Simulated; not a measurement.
# Sb2Ag2F4O4, PBE: a self-consistent calculation at fixed positions

Program: an electronic-structure code (development build), plane waves with its own PAW datasets. The cell is a known structure type with other elements put in, at an estimated volume. It was generated, and needn't be a real material.

## Input

Lengths are in Å, energies in eV and positions fractional. Keys for the starting density, mixing and convergence are left out.

```yaml
crystal:
  lattice:
    - [0.0, 5.067811, 0.0]
    - [6.085306, -2.533905, 0.0]
    - [1.349547, 0.0, -5.454509]
  atoms:
    - { symbol: Sb, position: [0.18497, 0.0, 0.75] }
    - { symbol: Sb, position: [0.81503, 0.0, 0.25] }
    - { symbol: Ag, position: [0.5, 0.5, 0.0] }
    - { symbol: Ag, position: [0.0, 0.5, 0.5] }
    - { symbol: F, position: [0.7438, 0.3928, 0.8171] }
    - { symbol: F, position: [0.351, 0.6072, 0.6829] }
    - { symbol: F, position: [0.2562, 0.6072, 0.1829] }
    - { symbol: F, position: [0.649, 0.3928, 0.3171] }
    - { symbol: O, position: [0.1858, 0.1958, 0.0325] }
    - { symbol: O, position: [0.99, 0.8042, 0.4675] }
    - { symbol: O, position: [0.8142, 0.8042, 0.9675] }
    - { symbol: O, position: [0.01, 0.1958, 0.5325] }
kpoints:
  mp_grid: { grid: [4, 3, 4], shift: [0.0, 0.5, 0.0] }
magnetization:
  spin_polarized: false
scf:
  occupations: { method: fermi_dirac }
  lower_state_search: "off"
hamiltonian:
  pseudopotentials: { kind: paw }
  xc: pbe
basis:
  ecutwfc: 420
```

## Result

- Free energy: -33643.7059 eV per cell, -2803.6422 eV per atom (its zero depends on the PAW datasets)
- Energy extrapolated to zero smearing: -33643.6424 eV per cell
- Valence electrons: 120
- k-points at the start of the run: 26
- Spin: not polarised

Electrons near each atom are the smooth valence density's integral over a sphere (radii in Å: Sb 1.40, Ag 1.40, F 0.96, O 0.95). The spheres may overlap, only waves up to 11 Å⁻¹ are summed, and the values aren't ionic charges.

| Atom | Electrons |
|---|---|
| Sb 1 | 13.10 |
| Sb 2 | 13.10 |
| Ag 3 | 18.60 |
| Ag 4 | 18.60 |
| F 5 | 6.71 |
| F 6 | 6.71 |
| F 7 | 6.71 |
| F 8 | 6.71 |
| O 9 | 5.68 |
| O 10 | 5.68 |
| O 11 | 5.68 |
| O 12 | 5.68 |

Long-wave Fourier components of the smooth valence density, as its integral over the cell times exp(-iG·r), in electrons:

| h k l | d, Å | Re | Im |
|---|---|---|---|
| 0 1 0 | 5.907 | -21.5 | 0.00 |
| 1 0 0 | 4.657 | 15.8 | 0.00 |
| 1 -1 0 | 4.657 | 15.8 | 0.00 |
| 1 0 1 | 3.720 | -16.7 | 0.00 |
| 1 -1 -1 | 3.720 | 16.7 | 0.00 |
| 1 -1 1 | 3.387 | 43.7 | 0.00 |
| 1 0 -1 | 3.387 | -43.7 | 0.00 |
| 1 1 0 | 3.110 | 20.8 | 0.00 |
| 1 -2 0 | 3.110 | 20.8 | 0.00 |
| 0 2 0 | 2.954 | 33.1 | 0.00 |
| 1 1 1 | 2.953 | 35.9 | 0.00 |
| 1 -2 -1 | 2.953 | -35.9 | 0.00 |
| 0 1 2 | 2.739 | -20.3 | 0.00 |
| 0 0 2 | 2.727 | 8.44 | 0.00 |

This state isn't known to be the ground state.
